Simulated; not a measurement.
# RbO2Tb, a composed functional: a self-consistent calculation at fixed positions

Program: an electronic-structure code (development build), plane waves with its own PAW datasets. The cell is a known structure type with other elements put in, then strained and with its atoms displaced. It was generated, and needn't be a real material.

## Input

Lengths are in Å, energies in eV and positions fractional. Keys for the starting density, mixing and convergence are left out.

```yaml
crystal:
  lattice:
    - [3.526812, -0.01634, -0.009832]
    - [-1.777557, 3.096505, 0.003669]
    - [-1.786394, 1.034938, 6.657401]
  atoms:
    - { symbol: Rb, position: [0.983946, 0.999803, 0.989774] }
    - { symbol: O, position: [0.229859, 0.793521, 0.674045] }
    - { symbol: O, position: [0.766244, 0.226661, 0.327102] }
    - { symbol: Tb, position: [0.484583, 0.468724, 0.51784] }
kpoints:
  mp_grid: { grid: [6, 6, 3], shift: [0.5, 0.0, 0.0] }
magnetization:
  spin_polarized: false
scf:
  occupations: { method: methfessel_paxton, width: 0.1966 }
  lower_state_search: "off"
hamiltonian:
  pseudopotentials: { kind: paw }
  xc: { exchange: { slater: 0.21, pbe: 0.79 }, correlation: pbesol }
basis:
  ecutwfc: 420
```

## Result

- Free energy: -14270.2513 eV per cell, -3567.5628 eV per atom (its zero depends on the PAW datasets)
- Energy extrapolated to zero smearing: -14270.2181 eV per cell
- Valence electrons: 40
- k-points at the start of the run: 54
- Spin: not polarised

Electrons near each atom are the smooth valence density's integral over a sphere (radii in Å: Rb 1.40, O 0.95, Tb 1.40). The spheres may overlap, only waves up to 11 Å⁻¹ are summed, and the values aren't ionic charges.

| Atom | Electrons |
|---|---|
| Rb 1 | 7.49 |
| O 2 | 5.64 |
| O 3 | 5.56 |
| Tb 4 | 16.98 |

Long-wave Fourier components of the smooth valence density, as its integral over the cell times exp(-iG·r), in electrons:

| h k l | d, Å | Re | Im |
|---|---|---|---|
| 0 0 1 | 6.653 | -14.7 | 2.32 |
| 0 0 2 | 3.326 | 11.2 | -2.16 |
| 0 1 0 | 3.052 | -5.33 | -2.40 |
| 1 -1 -1 | 3.041 | -6.05 | 0.13 |
| 1 0 0 | 3.013 | -6.36 | -0.70 |
| 0 1 1 | 2.950 | 6.84 | 1.81 |
| 1 -1 0 | 2.935 | 6.92 | -1.38 |
| 1 0 -1 | 2.921 | 6.81 | 2.38 |
| 0 1 -1 | 2.627 | 19.7 | 2.56 |
| 1 -1 -2 | 2.623 | 20.4 | 1.75 |
| 1 0 1 | 2.597 | 20.4 | 0.45 |
| 0 1 2 | 2.442 | -1.58 | 0.28 |
| 1 -1 1 | 2.431 | -1.09 | 2.91 |
| 1 0 -2 | 2.430 | -0.55 | -3.03 |

This state isn't known to be the ground state.
